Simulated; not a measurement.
# Cd8Sb8Ca4H, PBEsol: a self-consistent calculation at fixed positions

Program: an electronic-structure code (development build), plane waves with its own PAW datasets. The cell is a crystal's, with a point defect. It was generated, and needn't be a real material.

## Input

Lengths are in Å, energies in eV and positions fractional. Keys for the starting density, mixing and convergence are left out.

```yaml
crystal:
  lattice:
    - [2.505689, 4.066984, -7.463606]
    - [-4.231443, 7.878115, 0.103049]
    - [2.493633, 4.254467, 7.559277]
  atoms:
    - { symbol: Cd, position: [0.343413, 0.154552, 0.991048] }
    - { symbol: Cd, position: [0.336366, 0.677347, 0.938841] }
    - { symbol: Cd, position: [0.846051, 0.181435, 0.508453] }
    - { symbol: Cd, position: [0.865776, 0.670969, 0.455187] }
    - { symbol: Cd, position: [0.144477, 0.313336, 0.515766] }
    - { symbol: Cd, position: [0.135337, 0.836302, 0.510213] }
    - { symbol: Cd, position: [0.646505, 0.307191, 0.011159] }
    - { symbol: Cd, position: [0.698159, 0.80648, 0.998427] }
    - { symbol: Sb, position: [0.094514, 0.137212, 0.299767] }
    - { symbol: Sb, position: [0.064461, 0.666127, 0.264656] }
    - { symbol: Sb, position: [0.513014, 0.201418, 0.763378] }
    - { symbol: Sb, position: [0.532817, 0.691442, 0.825905] }
    - { symbol: Sb, position: [0.479167, 0.326354, 0.242013] }
    - { symbol: Sb, position: [0.479636, 0.80049, 0.219108] }
    - { symbol: Sb, position: [0.970692, 0.342031, 0.701726] }
    - { symbol: Sb, position: [0.950714, 0.831404, 0.697961] }
    - { symbol: Ca, position: [0.016469, 0.979381, 0.997994] }
    - { symbol: Ca, position: [0.932892, 0.522622, 0.981912] }
    - { symbol: Ca, position: [0.505383, 0.995662, 0.495854] }
    - { symbol: Ca, position: [0.488526, 0.514692, 0.477495] }
    - { symbol: H, position: [0.331995, 0.020174, 0.710038] }
kpoints:
  mp_grid: { grid: [3, 3, 3], shift: [0.5, 0.0, 0.0] }
magnetization:
  spin_polarized: false
scf:
  occupations: { method: gaussian, width: 0.0795 }
  lower_state_search: "off"
hamiltonian:
  pseudopotentials: { kind: paw }
  xc: pbesol
total_charge: -1
basis:
  ecutwfc: 420
```

## Result

- Free energy: -123920.8090 eV per cell, -5900.9909 eV per atom (its zero depends on the PAW datasets)
- Energy extrapolated to zero smearing: -123920.8034 eV per cell
- Valence electrons: 322
- k-points at the start of the run: 14
- Spin: not polarised

Electrons near each atom are the smooth valence density's integral over a sphere (radii in Å: Cd 1.40, Sb 1.40, Ca 1.40, H 0.66). The spheres may overlap, only waves up to 11 Å⁻¹ are summed, and the values aren't ionic charges.

| Atom | Electrons |
|---|---|
| Cd 1 | 18.72 |
| Cd 2 | 18.96 |
| Cd 3 | 18.84 |
| Cd 4 | 18.80 |
| Cd 5 | 18.83 |
| Cd 6 | 18.82 |
| Cd 7 | 18.75 |
| Cd 8 | 19.02 |
| Sb 9 | 13.26 |
| Sb 10 | 13.30 |
| Sb 11 | 13.25 |
| Sb 12 | 13.58 |
| Sb 13 | 13.22 |
| Sb 14 | 13.25 |
| Sb 15 | 13.31 |
| Sb 16 | 13.28 |
| Ca 17 | 8.43 |
| Ca 18 | 8.47 |
| Ca 19 | 8.45 |
| Ca 20 | 8.49 |
| H 21 | 0.55 |

Long-wave Fourier components of the smooth valence density, as its integral over the cell times exp(-iG·r), in electrons:

| h k l | d, Å | Re | Im |
|---|---|---|---|
| 0 1 0 | 7.684 | 2.95 | 5.34 |
| 1 0 -1 | 7.510 | -58.7 | 6.16 |
| 0 0 1 | 7.323 | -3.91 | 4.26 |
| 1 0 0 | 7.262 | 4.36 | -2.88 |
| 0 1 1 | 7.184 | 0.65 | 13.4 |
| 1 1 0 | 7.036 | -1.79 | 0.39 |
| 1 -1 -1 | 5.410 | 14.0 | 0.98 |
| 1 1 -1 | 5.332 | -3.74 | -3.40 |
| 1 1 1 | 4.850 | -0.08 | 0.71 |
| 1 -1 0 | 4.402 | 7.89 | -15.8 |
| 0 1 -1 | 4.394 | -4.85 | 9.21 |
| 1 0 -2 | 4.311 | 4.48 | 27.7 |
| 0 2 1 | 4.304 | -13.8 | -16.1 |
| 1 -1 -2 | 4.303 | 5.62 | -13.1 |

This state isn't known to be the ground state.
